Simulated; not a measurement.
# Zn4Si4Eu3K, PBE: a self-consistent calculation at fixed positions

Program: an electronic-structure code (development build), plane waves with its own PAW datasets. The cell is a crystal's, with a point defect. It was generated, and needn't be a real material.

## Input

Lengths are in Å, energies in eV and positions fractional. Keys for the starting density, mixing and convergence are left out.

```yaml
crystal:
  lattice:
    - [6.416322, 3.68404, 0.028303]
    - [-2.17378, 3.744673, -0.03026]
    - [0.058644, -0.036121, 8.65811]
  atoms:
    - { symbol: Zn, position: [0.196387, 0.493161, 0.241204] }
    - { symbol: Zn, position: [0.67578, 0.04694, 0.22888] }
    - { symbol: Zn, position: [0.375717, 0.027367, 0.742755] }
    - { symbol: Zn, position: [0.823476, 0.506532, 0.748902] }
    - { symbol: Si, position: [0.163751, 0.417822, 0.7329] }
    - { symbol: Si, position: [0.677542, 0.020143, 0.731686] }
    - { symbol: Si, position: [0.344536, 0.975828, 0.237651] }
    - { symbol: Si, position: [0.814945, 0.557012, 0.248653] }
    - { symbol: Eu, position: [0.032521, 0.015858, 0.003475] }
    - { symbol: Eu, position: [0.498382, 0.469466, 0.005348] }
    - { symbol: K, position: [0.000902, 0.07505, 0.485886] }
    - { symbol: Eu, position: [0.497342, 0.487053, 0.498771] }
kpoints:
  mp_grid: { grid: [3, 4, 2], shift: [0.0, 0.5, 0.5] }
magnetization:
  spin_polarized: false
scf:
  occupations: { method: fermi_dirac }
  lower_state_search: "off"
hamiltonian:
  pseudopotentials: { kind: paw }
  xc: pbe
basis:
  ecutwfc: 420
```

## Result

- Free energy: -43639.5566 eV per cell, -3636.6297 eV per atom (its zero depends on the PAW datasets)
- Energy extrapolated to zero smearing: -43638.2005 eV per cell
- Valence electrons: 124
- k-points at the start of the run: 12
- Spin: not polarised

Electrons near each atom are the smooth valence density's integral over a sphere (radii in Å: Zn 1.40, Si 1.40, Eu 1.40, K 1.40). The spheres may overlap, only waves up to 11 Å⁻¹ are summed, and the values aren't ionic charges.

| Atom | Electrons |
|---|---|
| Zn 1 | 11.37 |
| Zn 2 | 11.47 |
| Zn 3 | 11.51 |
| Zn 4 | 11.35 |
| Si 5 | 3.24 |
| Si 6 | 3.41 |
| Si 7 | 3.37 |
| Si 8 | 3.23 |
| Eu 9 | 14.66 |
| Eu 10 | 14.70 |
| K 11 | 7.96 |
| Eu 12 | 14.70 |

Long-wave Fourier components of the smooth valence density, as its integral over the cell times exp(-iG·r), in electrons:

| h k l | d, Å | Re | Im |
|---|---|---|---|
| 0 0 1 | 8.657 | 8.46 | -1.63 |
| 1 0 0 | 7.399 | -12.0 | -1.53 |
| 1 0 1 | 5.646 | 3.55 | -3.22 |
| 1 0 -1 | 5.604 | 8.58 | -0.65 |
| 0 1 0 | 4.330 | -6.52 | -12.5 |
| 0 0 2 | 4.329 | -4.32 | -6.22 |
| 0 1 -1 | 3.894 | 6.78 | -0.06 |
| 0 1 1 | 3.851 | 6.58 | 0.36 |
| 1 0 2 | 3.748 | -1.60 | -1.39 |
| 1 -1 0 | 3.744 | 18.4 | -1.57 |
| 1 1 0 | 3.729 | 17.1 | 1.29 |
| 1 0 -2 | 3.724 | -2.52 | -6.61 |
| 2 0 0 | 3.699 | 16.6 | -0.54 |
| 1 -1 1 | 3.457 | 30.1 | -4.58 |

This state isn't known to be the ground state.
